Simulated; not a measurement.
# Bi2Cd2Sc2Se4, a composed functional: a self-consistent calculation at fixed positions

Program: an electronic-structure code (development build), plane waves with its own PAW datasets. The cell is a slab in vacuum. It was generated, and needn't be a real material.

## Input

Lengths are in Å, energies in eV and positions fractional. Keys for the starting density, mixing and convergence are left out.

```yaml
crystal:
  lattice:
    - [9.584433, 0.0, 0.0]
    - [-0.110373, 4.13043, 0.0]
    - [0.0, 0.0, 22.152789]
  atoms:
    - { symbol: Bi, position: [0.331241, 0.024705, 0.54642994] }
    - { symbol: Bi, position: [0.714342, 0.493368, 0.50465321] }
    - { symbol: Cd, position: [0.516465, 0.99054, 0.38369887] }
    - { symbol: Cd, position: [0.006687, 0.074786, 0.38713416] }
    - { symbol: Sc, position: [0.081256, 0.552103, 0.47576277] }
    - { symbol: Sc, position: [0.933026, 0.004754, 0.5947441] }
    - { symbol: Se, position: [0.301022, 0.51869, 0.61630114] }
    - { symbol: Se, position: [0.729789, 0.995367, 0.42367151] }
    - { symbol: Se, position: [0.579764, 0.013764, 0.58166766] }
    - { symbol: Se, position: [0.442969, 0.478532, 0.45411773] }
kpoints:
  mp_grid: { grid: [2, 4, 1], shift: [0.0, 0.0, 0.0] }
magnetization:
  spin_polarized: false
scf:
  occupations: { method: gaussian, width: 0.0441 }
  lower_state_search: "off"
hamiltonian:
  pseudopotentials: { kind: paw }
  xc:
    exchange: { pbe: { weight: 1.0, kappa: 0.71, mu: 0.1185 } }
    correlation: pbe
efield:
  axis: 3
  dipole_correction: true
  amplitude: 0.107
basis:
  ecutwfc: 420
```

## Result

- Free energy: -66635.5347 eV per cell, -6663.5535 eV per atom (its zero depends on the PAW datasets)
- Energy extrapolated to zero smearing: -66635.5284 eV per cell
- Valence electrons: 156
- k-points at the start of the run: 6
- Spin: not polarised

Electrons near each atom are the smooth valence density's integral over a sphere (radii in Å: Bi 1.40, Cd 1.40, Sc 1.40, Se 1.40). The spheres may overlap, only waves up to 11 Å⁻¹ are summed, and the values aren't ionic charges.

| Atom | Electrons |
|---|---|
| Bi 1 | 12.95 |
| Bi 2 | 12.77 |
| Cd 3 | 18.93 |
| Cd 4 | 18.68 |
| Sc 5 | 9.24 |
| Sc 6 | 9.18 |
| Se 7 | 15.00 |
| Se 8 | 15.29 |
| Se 9 | 15.01 |
| Se 10 | 15.02 |

Long-wave Fourier components of the smooth valence density, as its integral over the cell times exp(-iG·r), in electrons:

| h k l | d, Å | Re | Im |
|---|---|---|---|
| 0 0 1 | 22.153 | -133 | -10.5 |
| 0 0 2 | 11.076 | 76.4 | 15.7 |
| 1 0 0 | 9.581 | -26.2 | 4.33 |
| 1 0 1 | 8.794 | 35.7 | -8.09 |
| 1 0 -1 | 8.794 | 11.1 | -2.21 |
| 0 0 3 | 7.384 | -11.3 | -13.4 |
| 1 0 2 | 7.246 | -34.7 | 11.5 |
| 1 0 -2 | 7.246 | 2.77 | 1.72 |
| 1 0 3 | 5.849 | 23.5 | -11.6 |
| 1 0 -3 | 5.849 | -10.0 | -1.31 |
| 0 0 4 | 5.538 | -35.5 | 6.08 |
| 1 0 4 | 4.795 | -7.02 | 6.93 |
| 1 0 -4 | 4.795 | 9.76 | -0.44 |
| 2 0 0 | 4.790 | 20.6 | 0.89 |

This state isn't known to be the ground state.
